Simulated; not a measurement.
# C8Sc6Rh2, r2SCAN: a self-consistent calculation at fixed positions

Program: an electronic-structure code (development build), plane waves with its own PAW datasets. The cell is strained, with displaced atoms. It was generated, and needn't be a real material.

## Input

Lengths are in Å, energies in eV and positions fractional. Keys for the starting density, mixing and convergence are left out.

```yaml
crystal:
  lattice:
    - [5.510143, 0.073777, 0.141305]
    - [2.674348, -6.121513, 0.192603]
    - [1.390422, 0.127531, -5.553159]
  atoms:
    - { symbol: C, position: [0.284796, 0.252437, 0.932753] }
    - { symbol: C, position: [0.448403, 0.257112, 0.067888] }
    - { symbol: C, position: [0.710303, 0.722398, 0.088932] }
    - { symbol: C, position: [0.526057, 0.749011, 0.919978] }
    - { symbol: Sc, position: [0.304128, 0.37531, 0.500185] }
    - { symbol: Sc, position: [0.702663, 0.630864, 0.512007] }
    - { symbol: Sc, position: [0.762647, 0.994918, 0.757186] }
    - { symbol: Sc, position: [0.237148, 0.996221, 0.244967] }
    - { symbol: C, position: [0.050569, 0.727566, 0.423528] }
    - { symbol: C, position: [0.176774, 0.761022, 0.598291] }
    - { symbol: C, position: [0.935691, 0.266755, 0.588988] }
    - { symbol: C, position: [0.794214, 0.257226, 0.427104] }
    - { symbol: Rh, position: [0.259777, 0.999938, 0.737177] }
    - { symbol: Rh, position: [0.724084, 0.009099, 0.27497] }
    - { symbol: Sc, position: [0.183728, 0.619569, 0.998888] }
    - { symbol: Sc, position: [0.819263, 0.375922, 0.98995] }
kpoints:
  mp_grid: { grid: [4, 3, 3], shift: [0.0, 0.5, 0.5] }
magnetization:
  spin_polarized: false
scf:
  occupations: { method: methfessel_paxton, width: 0.1048 }
  lower_state_search: "off"
hamiltonian:
  pseudopotentials: { kind: paw }
  xc: r2scan
basis:
  ecutwfc: 500
```

## Result

- Free energy: -27695.9498 eV per cell, -1730.9969 eV per atom (its zero depends on the PAW datasets)
- Energy extrapolated to zero smearing: -27695.9498 eV per cell
- Valence electrons: 132
- k-points at the start of the run: 19
- Spin: not polarised

Electrons near each atom are the smooth valence density's integral over a sphere (radii in Å: C 1.06, Sc 1.40, Rh 1.40). The spheres may overlap, only waves up to 11 Å⁻¹ are summed, and the values aren't ionic charges.

| Atom | Electrons |
|---|---|
| C 1 | 4.37 |
| C 2 | 4.32 |
| C 3 | 3.99 |
| C 4 | 4.06 |
| Sc 5 | 9.73 |
| Sc 6 | 9.83 |
| Sc 7 | 9.87 |
| Sc 8 | 9.78 |
| C 9 | 4.20 |
| C 10 | 4.23 |
| C 11 | 4.29 |
| C 12 | 4.27 |
| Rh 13 | 16.74 |
| Rh 14 | 16.58 |
| Sc 15 | 9.81 |
| Sc 16 | 9.82 |

Long-wave Fourier components of the smooth valence density, as its integral over the cell times exp(-iG·r), in electrons:

| h k l | d, Å | Re | Im |
|---|---|---|---|
| 0 1 0 | 6.153 | 20.8 | -0.27 |
| 0 0 1 | 5.584 | -2.40 | 2.00 |
| 1 0 0 | 4.959 | 0.58 | -0.13 |
| 1 1 0 | 4.899 | -3.23 | -0.03 |
| 0 1 -1 | 4.220 | -2.11 | -0.24 |
| 1 0 1 | 4.185 | 12.1 | -0.47 |
| 1 1 1 | 4.068 | 15.6 | -0.85 |
| 0 1 1 | 4.055 | -3.89 | -0.57 |
| 1 1 -1 | 3.389 | -12.6 | -2.44 |
| 1 0 -1 | 3.364 | -12.8 | -3.66 |
| 1 -1 0 | 3.288 | -3.20 | -1.01 |
| 1 2 0 | 3.236 | 0.85 | -0.68 |
| 0 2 0 | 3.077 | 15.9 | -0.74 |
| 1 -1 1 | 3.063 | -6.15 | 1.28 |

This state isn't known to be the ground state.
